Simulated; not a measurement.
# HfGa3, r2SCAN: a self-consistent calculation at fixed positions

Program: an electronic-structure code (development build), plane waves with its own PAW datasets. The cell matches entry 1522705 of the Crystallography Open Database, at 0.981 times its volume per atom.

## Input

Lengths are in Å, energies in eV and positions fractional. Keys for the starting density, mixing and convergence are left out.

```yaml
crystal:
  lattice:
    - [-1.92828241, 1.92828241, 4.48756679]
    - [1.92828241, -1.92828241, 4.48756679]
    - [1.92828241, 1.92828241, -4.48756679]
  atoms:
    - { symbol: Hf, position: [0.0, 0.0, 0.0] }
    - { symbol: Ga, position: [0.5, 0.5, 0.0] }
    - { symbol: Ga, position: [0.75, 0.25, 0.5] }
    - { symbol: Ga, position: [0.25, 0.75, 0.5] }
kpoints:
  mp_grid: { grid: [5, 5, 7], shift: [0.0, 0.0, 0.0] }
magnetization:
  spin_polarized: false
scf:
  occupations: { method: gaussian, width: 0.1047 }
  lower_state_search: "off"
hamiltonian:
  pseudopotentials: { kind: paw }
  xc: r2scan
basis:
  ecutwfc: 500
```

## Result

- Free energy: -27105.5289 eV per cell, -6776.3822 eV per atom (its zero depends on the PAW datasets)
- Energy extrapolated to zero smearing: -27105.5266 eV per cell
- Valence electrons: 65
- k-points at the start of the run: 54
- Spin: not polarised

Electrons near each atom are the smooth valence density's integral over a sphere (radii in Å: Hf 1.40, Ga 1.40). The spheres may overlap, only waves up to 11 Å⁻¹ are summed, and the values aren't ionic charges.

| Atom | Electrons |
|---|---|
| Hf 1 | 24.07 |
| Ga 2 | 12.23 |
| Ga 3 | 12.13 |
| Ga 4 | 12.13 |

Long-wave Fourier components of the smooth valence density, as its integral over the cell times exp(-iG·r), in electrons:

| h k l | d, Å | Re | Im |
|---|---|---|---|
| 1 1 -1 | 4.488 | 10.5 | 0.00 |
| 0 1 -1 | 3.543 | 9.31 | 0.00 |
| 1 0 0 | 3.543 | 9.32 | 0.00 |
| 0 1 0 | 3.543 | 9.32 | 0.00 |
| 1 0 -1 | 3.543 | 9.31 | 0.00 |
| 0 0 1 | 2.727 | 7.59 | 0.00 |
| 1 -1 0 | 2.727 | 7.59 | 0.00 |
| 2 1 -1 | 2.364 | 6.50 | 0.00 |
| 1 2 -2 | 2.364 | 6.49 | 0.00 |
| 1 2 -1 | 2.364 | 6.50 | 0.00 |
| 2 1 -2 | 2.364 | 6.49 | 0.00 |
| 0 2 -1 | 2.330 | 37.4 | 0.00 |
| 1 1 0 | 2.330 | 37.4 | 0.00 |
| 1 1 -2 | 2.330 | 37.4 | 0.00 |

This state isn't known to be the ground state.
